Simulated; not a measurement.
# Ca2C2O6, r2SCAN: a self-consistent calculation at fixed positions

Program: an electronic-structure code (development build), plane waves with its own PAW datasets. The cell is strained, with displaced atoms. It was generated, and needn't be a real material.

## Input

Lengths are in Å, energies in eV and positions fractional. Keys for the starting density, mixing and convergence are left out.

```yaml
crystal:
  lattice:
    - [2.50086, 4.285845, 0.10734]
    - [-2.518463, 4.296008, 0.072176]
    - [0.04652, -2.740798, 5.722688]
  atoms:
    - { symbol: Ca, position: [0.014791, 0.998887, 0.015272] }
    - { symbol: Ca, position: [0.49562, 0.513768, 0.501499] }
    - { symbol: C, position: [0.241842, 0.260432, 0.742616] }
    - { symbol: C, position: [0.745726, 0.739117, 0.253105] }
    - { symbol: O, position: [0.521816, 0.99051, 0.757096] }
    - { symbol: O, position: [0.245665, 0.516785, 0.752168] }
    - { symbol: O, position: [0.98619, 0.263802, 0.750971] }
    - { symbol: O, position: [0.497988, 0.008275, 0.248664] }
    - { symbol: O, position: [0.748938, 0.484186, 0.25285] }
    - { symbol: O, position: [0.009999, 0.741238, 0.25099] }
kpoints:
  mp_grid: { grid: [4, 4, 3], shift: [0.5, 0.5, 0.5] }
magnetization:
  spin_polarized: false
scf:
  occupations: { method: gaussian, width: 0.2956 }
  lower_state_search: "off"
hamiltonian:
  pseudopotentials: { kind: paw }
  xc: r2scan
basis:
  ecutwfc: 500
```

## Result

- Free energy: -7566.4761 eV per cell, -756.6476 eV per atom (its zero depends on the PAW datasets)
- Energy extrapolated to zero smearing: -7566.4761 eV per cell
- Valence electrons: 64
- k-points at the start of the run: 24
- Spin: not polarised

Electrons near each atom are the smooth valence density's integral over a sphere (radii in Å: Ca 1.40, C 1.06, O 0.95). The spheres may overlap, only waves up to 11 Å⁻¹ are summed, and the values aren't ionic charges.

| Atom | Electrons |
|---|---|
| Ca 1 | 8.49 |
| Ca 2 | 8.52 |
| C 3 | 5.72 |
| C 4 | 5.85 |
| O 5 | 5.86 |
| O 6 | 6.04 |
| O 7 | 6.00 |
| O 8 | 5.97 |
| O 9 | 6.05 |
| O 10 | 5.97 |

Long-wave Fourier components of the smooth valence density, as the integral over the cell of the density times exp(-iG·r), in electrons:

| h k l | d, Å | Re | Im |
|---|---|---|---|
| 0 0 1 | 5.778 | 0.03 | -0.67 |
| 1 0 0 | 4.228 | 0.14 | -0.06 |
| 0 1 0 | 4.219 | -0.99 | 0.76 |
| 1 1 -1 | 4.123 | 0.28 | 0.73 |
| 1 1 0 | 3.909 | -0.77 | -0.52 |
| 0 1 -1 | 3.867 | 0.16 | 0.34 |
| 1 0 -1 | 3.818 | -0.47 | -0.18 |
| 1 0 1 | 3.113 | 23.1 | -0.71 |
| 0 1 1 | 3.080 | 23.4 | -1.19 |
| 1 1 -2 | 2.987 | 23.1 | 0.17 |
| 0 0 2 | 2.889 | -19.6 | -0.55 |
| 1 1 1 | 2.753 | -0.52 | -0.63 |
| 0 1 -2 | 2.697 | 0.98 | 1.26 |
| 1 0 -2 | 2.662 | 0.11 | -0.14 |

This state isn't known to be the ground state.
